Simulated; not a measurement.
# La2, PBE: a self-consistent calculation at fixed positions

Program: an electronic-structure code (development build), plane waves with its own PAW datasets. The cell is a known structure type with other elements put in, then strained and with its atoms displaced. It was generated, and needn't be a real material.

## Input

Lengths are in Å, energies in eV and positions fractional. Keys for the starting density, mixing and convergence are left out.

```yaml
crystal:
  lattice:
    - [1.930714, 3.325287, 0.00446]
    - [-1.953504, 3.338444, 0.007051]
    - [-0.004074, 0.010451, 6.089812]
  atoms:
    - { symbol: La, position: [0.269802, 0.375197, 0.256957] }
    - { symbol: La, position: [0.685028, 0.651599, 0.736225] }
kpoints:
  mp_grid: { grid: [5, 5, 3], shift: [0.0, 0.5, 0.5] }
magnetization:
  spin_polarized: false
scf:
  occupations: { method: fermi_dirac }
  lower_state_search: "off"
hamiltonian:
  pseudopotentials: { kind: paw }
  xc: pbe
basis:
  ecutwfc: 420
```

## Result

- Free energy: -12500.1348 eV per cell, -6250.0674 eV per atom (its zero depends on the PAW datasets)
- Energy extrapolated to zero smearing: -12500.0609 eV per cell
- Valence electrons: 22
- k-points at the start of the run: 38
- Spin: not polarised

Electrons near each atom are the smooth valence density's integral over a sphere (radii in Å: La 1.40). The spheres may overlap, only waves up to 11 Å⁻¹ are summed, and the values aren't ionic charges.

| Atom | Electrons |
|---|---|
| La 1 | 8.23 |
| La 2 | 8.23 |

Long-wave Fourier components of the smooth valence density, as its integral over the cell times exp(-iG·r), in electrons:

| h k l | d, Å | Re | Im |
|---|---|---|---|
| 0 0 1 | 6.090 | -1.11 | -0.02 |
| 0 1 0 | 3.366 | -6.09 | 0.51 |
| 1 0 0 | 3.346 | -2.43 | -0.35 |
| 1 1 0 | 3.332 | -5.27 | -0.30 |
| 0 0 2 | 3.045 | -7.94 | -0.34 |
| 0 1 1 | 2.949 | -5.48 | 0.34 |
| 0 1 -1 | 2.942 | 6.10 | -0.65 |
| 1 0 1 | 2.933 | -7.04 | -1.16 |
| 1 0 -1 | 2.932 | 7.35 | 0.89 |
| 1 1 1 | 2.927 | 6.46 | 0.51 |
| 1 1 -1 | 2.919 | -5.88 | -0.21 |
| 0 1 2 | 2.261 | 3.23 | -0.13 |
| 0 1 -2 | 2.255 | 2.40 | -0.31 |
| 1 0 2 | 2.253 | 1.63 | 0.30 |

This state isn't known to be the ground state.
